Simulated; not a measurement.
# SnMg2Ga2B2O6, r2SCAN: a self-consistent calculation at fixed positions

Program: an electronic-structure code (development build), plane waves with its own PAW datasets. The cell is a stack of two films. It was generated, and needn't be a real material.

## Input

Lengths are in Å, energies in eV and positions fractional. Keys for the starting density, mixing and convergence are left out.

```yaml
crystal:
  lattice:
    - [4.732903, -0.070551, -0.043067]
    - [2.427548, -4.227052, 0.054351]
    - [-0.084594, -0.172114, 8.951679]
  atoms:
    - { symbol: Sn, position: [0.085158, 0.720727, 0.231587] }
    - { symbol: Mg, position: [0.378519, 0.006024, 0.345657] }
    - { symbol: Mg, position: [0.757553, 0.331465, 0.109808] }
    - { symbol: Ga, position: [0.602272, 0.08481, 0.758477] }
    - { symbol: Ga, position: [0.286128, 0.737151, 0.533325] }
    - { symbol: B, position: [0.966172, 0.400641, 0.649625] }
    - { symbol: B, position: [0.26555, 0.735424, 0.895798] }
    - { symbol: O, position: [0.941964, 0.719839, 0.655884] }
    - { symbol: O, position: [0.254711, 0.101587, 0.650693] }
    - { symbol: O, position: [0.648696, 0.407627, 0.650648] }
    - { symbol: O, position: [0.327696, 0.400004, 0.896746] }
    - { symbol: O, position: [0.981359, 0.037011, 0.899705] }
    - { symbol: O, position: [0.579465, 0.775454, 0.903958] }
kpoints:
  mp_grid: { grid: [5, 4, 2], shift: [0.0, 0.5, 0.5] }
magnetization:
  spin_polarized: false
scf:
  occupations: { method: fermi_dirac }
  lower_state_search: "off"
hamiltonian:
  pseudopotentials: { kind: paw }
  xc: r2scan
basis:
  ecutwfc: 500
```

## Result

- Free energy: -21199.8723 eV per cell, -1630.7594 eV per atom (its zero depends on the PAW datasets)
- Energy extrapolated to zero smearing: -21199.8647 eV per cell
- Valence electrons: 102
- k-points at the start of the run: 20
- Spin: not polarised

Electrons near each atom are the smooth valence density's integral over a sphere (radii in Å: Sn 1.40, Mg 1.40, Ga 1.40, B 1.15, O 0.95). The spheres may overlap, only waves up to 11 Å⁻¹ are summed, and the values aren't ionic charges.

| Atom | Electrons |
|---|---|
| Sn 1 | 12.33 |
| Mg 2 | 9.01 |
| Mg 3 | 8.73 |
| Ga 4 | 13.07 |
| Ga 5 | 12.46 |
| B 6 | 4.32 |
| B 7 | 4.10 |
| O 8 | 5.84 |
| O 9 | 5.94 |
| O 10 | 5.87 |
| O 11 | 5.78 |
| O 12 | 5.85 |
| O 13 | 5.71 |

Long-wave Fourier components of the smooth valence density, as its integral over the cell times exp(-iG·r), in electrons:

| h k l | d, Å | Re | Im |
|---|---|---|---|
| 0 0 1 | 8.946 | -3.01 | 16.5 |
| 0 0 2 | 4.473 | -13.1 | -5.20 |
| 0 1 0 | 4.188 | 9.32 | 8.90 |
| 1 1 0 | 4.173 | 11.5 | 5.76 |
| 1 0 0 | 4.067 | -5.97 | -8.65 |
| 0 1 1 | 3.849 | 4.53 | -5.91 |
| 1 1 1 | 3.784 | -3.14 | -0.13 |
| 1 1 -1 | 3.779 | 7.02 | 9.17 |
| 1 0 -1 | 3.752 | 10.3 | 26.1 |
| 0 1 -1 | 3.739 | -11.5 | -15.8 |
| 1 0 1 | 3.655 | -4.59 | 4.49 |
| 0 1 2 | 3.116 | -12.1 | 19.6 |
| 1 0 -2 | 3.063 | -11.2 | 3.35 |
| 1 1 2 | 3.054 | 11.7 | -27.6 |

This state isn't known to be the ground state.
